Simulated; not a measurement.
# Zr8O16, PBE +U: a self-consistent calculation at fixed positions

Program: an electronic-structure code (development build), plane waves with its own PAW datasets. The cell is a crystal's, with a point defect. It was generated, and needn't be a real material.

## Input

Lengths are in Å, energies in eV and positions fractional. Keys for the starting density, mixing and convergence are left out.

```yaml
crystal:
  lattice:
    - [0.0, 5.05122535, 5.05122535]
    - [5.05122535, 0.0, 5.05122535]
    - [5.05122535, 5.05122535, 0.0]
  atoms:
    - { symbol: Zr, position: [0.004619631, 0.004619631, 0.004619631] }
    - { symbol: Zr, position: [0.004619631, 0.004619631, 0.486141107] }
    - { symbol: Zr, position: [0.004619631, 0.486141107, 0.004619631] }
    - { symbol: Zr, position: [0.0, 0.5, 0.5] }
    - { symbol: Zr, position: [0.486141107, 0.004619631, 0.004619631] }
    - { symbol: Zr, position: [0.5, 0.0, 0.5] }
    - { symbol: Zr, position: [0.5, 0.5, 0.0] }
    - { symbol: Zr, position: [0.5, 0.5, 0.5] }
    - { symbol: O, position: [0.125, 0.125, 0.125] }
    - { symbol: O, position: [0.125, 0.125, 0.625] }
    - { symbol: O, position: [0.125, 0.625, 0.125] }
    - { symbol: O, position: [0.125, 0.625, 0.625] }
    - { symbol: O, position: [0.625, 0.125, 0.125] }
    - { symbol: O, position: [0.625, 0.125, 0.625] }
    - { symbol: O, position: [0.625, 0.625, 0.125] }
    - { symbol: O, position: [0.625, 0.625, 0.625] }
    - { symbol: O, position: [0.375, 0.375, 0.375] }
    - { symbol: O, position: [0.375, 0.375, 0.875] }
    - { symbol: O, position: [0.375, 0.875, 0.375] }
    - { symbol: O, position: [0.375, 0.875, 0.875] }
    - { symbol: O, position: [0.875, 0.375, 0.375] }
    - { symbol: O, position: [0.875, 0.375, 0.875] }
    - { symbol: O, position: [0.875, 0.875, 0.375] }
    - { symbol: O, position: [0.875, 0.875, 0.875], spin: 1.0 }
kpoints:
  mp_grid: { grid: [3, 3, 3], shift: [0.0, 0.0, 0.0] }
magnetization:
  spin_polarized: true
scf:
  occupations: { method: fermi_dirac, width: 0.0116 }
hamiltonian:
  pseudopotentials: { kind: paw }
  xc: pbe
  hubbard:
    projectors: all-electron-ortho-atomic
    sites: [{ species: O, l: p, u_eff: 6.7 }]
basis:
  ecutwfc: 420
total_charge: 1
```

## Result

- Free energy: -42558.5481 eV per cell, -1773.2728 eV per atom (its zero depends on the PAW datasets)
- Energy extrapolated to zero smearing: -42558.5481 eV per cell
- Valence electrons: 191
- k-points at the start of the run: 14 (the crystal's symmetry wasn't imposed)
- Spin: collinear
- Total spin moment of the cell: about 1.1 μB

Electrons near each atom are the smooth valence density's integral over a sphere (radii in Å: Zr 1.40, O 0.95). The spheres may overlap, only waves up to 11 Å⁻¹ are summed, and the values aren't ionic charges. The spin moments are the program's own, from other spheres that don't overlap.

| Atom | Electrons | Spin moment, μB |
|---|---|---|
| Zr 1 | 10.08 | 0.00 |
| Zr 2 | 10.08 | 0.00 |
| Zr 3 | 10.08 | 0.00 |
| Zr 4 | 10.05 | 0.00 |
| Zr 5 | 10.08 | 0.00 |
| Zr 6 | 10.05 | 0.00 |
| Zr 7 | 10.05 | 0.00 |
| Zr 8 | 10.05 | 0.00 |
| O 9 | 5.97 | 0.02 |
| O 10 | 5.89 | 0.00 |
| O 11 | 5.87 | 0.09 |
| O 12 | 5.89 | 0.00 |
| O 13 | 5.89 | 0.00 |
| O 14 | 5.87 | 0.09 |
| O 15 | 5.89 | 0.00 |
| O 16 | 5.90 | 0.00 |
| O 17 | 5.90 | 0.02 |
| O 18 | 5.91 | 0.00 |
| O 19 | 5.91 | 0.00 |
| O 20 | 5.91 | 0.00 |
| O 21 | 5.91 | 0.00 |
| O 22 | 5.91 | 0.00 |
| O 23 | 5.91 | 0.00 |
| O 24 | 5.62 | 0.75 |

Long-wave Fourier components of the smooth valence density, as its integral over the cell times exp(-iG·r), in electrons:

| h k l | d, Å | Re | Im |
|---|---|---|---|
| 0 1 0 | 5.833 | -0.15 | -1.71 |
| 1 0 0 | 5.833 | -0.15 | -1.71 |
| 1 1 1 | 5.833 | 0.15 | -1.71 |
| 0 0 1 | 5.833 | -0.15 | -1.71 |
| 0 1 1 | 5.051 | 0.00 | -2.22 |
| 1 0 1 | 5.051 | 0.00 | -2.07 |
| 1 1 0 | 5.051 | 0.00 | -2.22 |
| 1 -1 0 | 3.572 | -0.11 | 0.00 |
| 1 2 1 | 3.572 | 0.29 | 0.00 |
| 2 1 1 | 3.572 | 0.11 | 0.00 |
| 0 1 -1 | 3.572 | -0.11 | 0.00 |
| 1 0 -1 | 3.572 | -0.29 | 0.00 |
| 1 1 2 | 3.572 | 0.11 | 0.00 |
| 0 2 1 | 3.046 | 0.10 | -0.51 |

This state isn't known to be the ground state.
